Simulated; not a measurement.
# OTe2, PBE0: a self-consistent calculation at fixed positions

Program: an electronic-structure code (development build), plane waves with its own PAW datasets. The cell is a known structure type with other elements put in, then strained and with its atoms displaced. It was generated, and needn't be a real material.

## Input

Lengths are in Å, energies in eV and positions fractional. Keys for the starting density, mixing and convergence are left out.

```yaml
crystal:
  lattice:
    - [3.676022, 0.119624, -0.054903]
    - [-1.734413, 3.158338, 0.006379]
    - [-1.886475, 0.976122, 5.877595]
  atoms:
    - { symbol: O, position: [0.994681, 0.992332, 0.998538] }
    - { symbol: Te, position: [0.251708, 0.753638, 0.748181] }
    - { symbol: Te, position: [0.760737, 0.255926, 0.245354] }
kpoints:
  mp_grid: { grid: [4, 4, 2], shift: [0, 0, 0] }
magnetization:
  spin_polarized: false
scf:
  occupations: { method: fermi_dirac }
hamiltonian:
  pseudopotentials: { kind: paw }
  xc: pbe0
basis:
  ecutwfc: 420
```

## Result

The hybrid ran on the mesh above. Its free energy and density were then corrected to a 6×6×3 mesh, by adding the change that a PBE run showed between the two meshes.

- Free energy: -14529.0449 eV per cell, -4843.0150 eV per atom (its zero depends on the PAW datasets)
- Valence electrons: 38
- k-points at the start of the run: 20
- Spin: not polarised

Electrons near each atom are the smooth valence density's integral over a sphere (radii in Å: O 0.95, Te 1.40). The spheres may overlap, only waves up to 11 Å⁻¹ are summed, and the values aren't ionic charges.

| Atom | Electrons |
|---|---|
| O 1 | 5.45 |
| Te 2 | 13.71 |
| Te 3 | 13.71 |

Long-wave Fourier components of the smooth valence density, as its integral over the cell times exp(-iG·r), in electrons:

| h k l | d, Å | Re | Im |
|---|---|---|---|
| 0 0 1 | 5.855 | 5.74 | 0.06 |
| 1 0 0 | 3.205 | 5.12 | 0.11 |
| 0 1 0 | 3.167 | 4.39 | 0.20 |
| 1 0 -1 | 3.103 | -14.5 | 1.24 |
| 1 -1 -1 | 3.064 | 3.89 | -0.09 |
| 0 1 1 | 3.006 | -14.1 | 0.44 |
| 0 0 2 | 2.928 | -13.8 | -0.65 |
| 1 -1 0 | 2.908 | -13.6 | 0.10 |
| 0 1 -1 | 2.607 | 20.2 | -0.66 |
| 1 0 1 | 2.589 | 20.1 | -0.13 |
| 1 -1 -2 | 2.556 | 19.9 | -0.92 |
| 1 0 -2 | 2.435 | 3.07 | 0.09 |
| 0 1 2 | 2.357 | 3.46 | 0.23 |
| 1 -1 1 | 2.304 | 3.69 | -0.02 |

This state isn't known to be the ground state.
